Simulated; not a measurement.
# RbF3Cr, a composed functional: a self-consistent calculation at fixed positions

Program: an electronic-structure code (development build), plane waves with its own PAW datasets. The cell is a known structure type with other elements put in, at an estimated volume. It was generated, and needn't be a real material.

## Input

Lengths are in Å, energies in eV and positions fractional. Keys for the starting density, mixing and convergence are left out.

```yaml
crystal:
  lattice:
    - [4.189015, 0.0, 0.0]
    - [0.0, 4.189015, 0.0]
    - [0.0, 0.0, 4.189015]
  atoms:
    - { symbol: Rb, position: [0.0, 0.0, 0.0], spin: 0.0 }
    - { symbol: F, position: [0.5, 0.5, 0.0], spin: 0.0 }
    - { symbol: F, position: [0.0, 0.5, 0.5], spin: 0.0 }
    - { symbol: F, position: [0.5, 0.0, 0.5], spin: 0.0 }
    - { symbol: Cr, position: [0.5, 0.5, 0.5], spin: 3.0 }
kpoints:
  mp_grid: { grid: [3, 3, 3], shift: [0, 0, 0] }
magnetization:
  spin_polarized: true
scf:
  occupations: { method: fermi_dirac, width: 0.0162 }
hamiltonian:
  pseudopotentials: { kind: paw }
  xc: { exchange: pbesol, correlation: pbesol, exx: { coeff: 0.073 } }
basis:
  ecutwfc: 420
```

## Result

The hybrid ran on the mesh above. Its free energy and density were then corrected to a 4×4×4 mesh, by adding the change that a PBEsol run showed between the two meshes.

- Free energy: -8980.5335 eV per cell, -1796.1067 eV per atom (its zero depends on the PAW datasets)
- Valence electrons: 44
- k-points at the start of the run: 4
- Spin: collinear
- Total spin moment of the cell: about 4.0 μB

Electrons near each atom are the smooth valence density's integral over a sphere (radii in Å: Rb 1.40, F 0.96, Cr 1.40). The spheres may overlap, only waves up to 11 Å⁻¹ are summed, and the values aren't ionic charges. The spin moments are the program's own, from other spheres that don't overlap.

| Atom | Electrons | Spin moment, μB |
|---|---|---|
| Rb 1 | 7.47 | 0.00 |
| F 2 | 6.72 | 0.02 |
| F 3 | 6.72 | 0.02 |
| F 4 | 6.72 | 0.02 |
| Cr 5 | 13.29 | 3.24 |

Long-wave Fourier components of the smooth valence density, as the integral over the cell of the density times exp(-iG·r), in electrons:

| h k l | d, Å | Re | Im |
|---|---|---|---|
| 0 0 1 | 4.189 | -11.5 | 0.00 |
| 0 1 0 | 4.189 | -11.5 | 0.00 |
| 1 0 0 | 4.189 | -11.5 | 0.00 |
| 0 1 1 | 2.962 | 7.93 | 0.00 |
| 0 1 -1 | 2.962 | 7.93 | 0.00 |
| 1 0 1 | 2.962 | 7.93 | 0.00 |
| 1 0 -1 | 2.962 | 7.93 | 0.00 |
| 1 1 0 | 2.962 | 7.93 | 0.00 |
| 1 -1 0 | 2.962 | 7.93 | 0.00 |
| 1 1 1 | 2.418 | 9.20 | 0.00 |
| 1 1 -1 | 2.418 | 9.20 | 0.00 |
| 1 -1 1 | 2.418 | 9.20 | 0.00 |
| 1 -1 -1 | 2.418 | 9.20 | 0.00 |
| 0 0 2 | 2.095 | 21.7 | 0.00 |

This state isn't known to be the ground state. The atoms' spin moments are those before the correction to the finer mesh. A hybrid can settle in a wrong state on a partly filled d or f shell, so these values are doubtful.
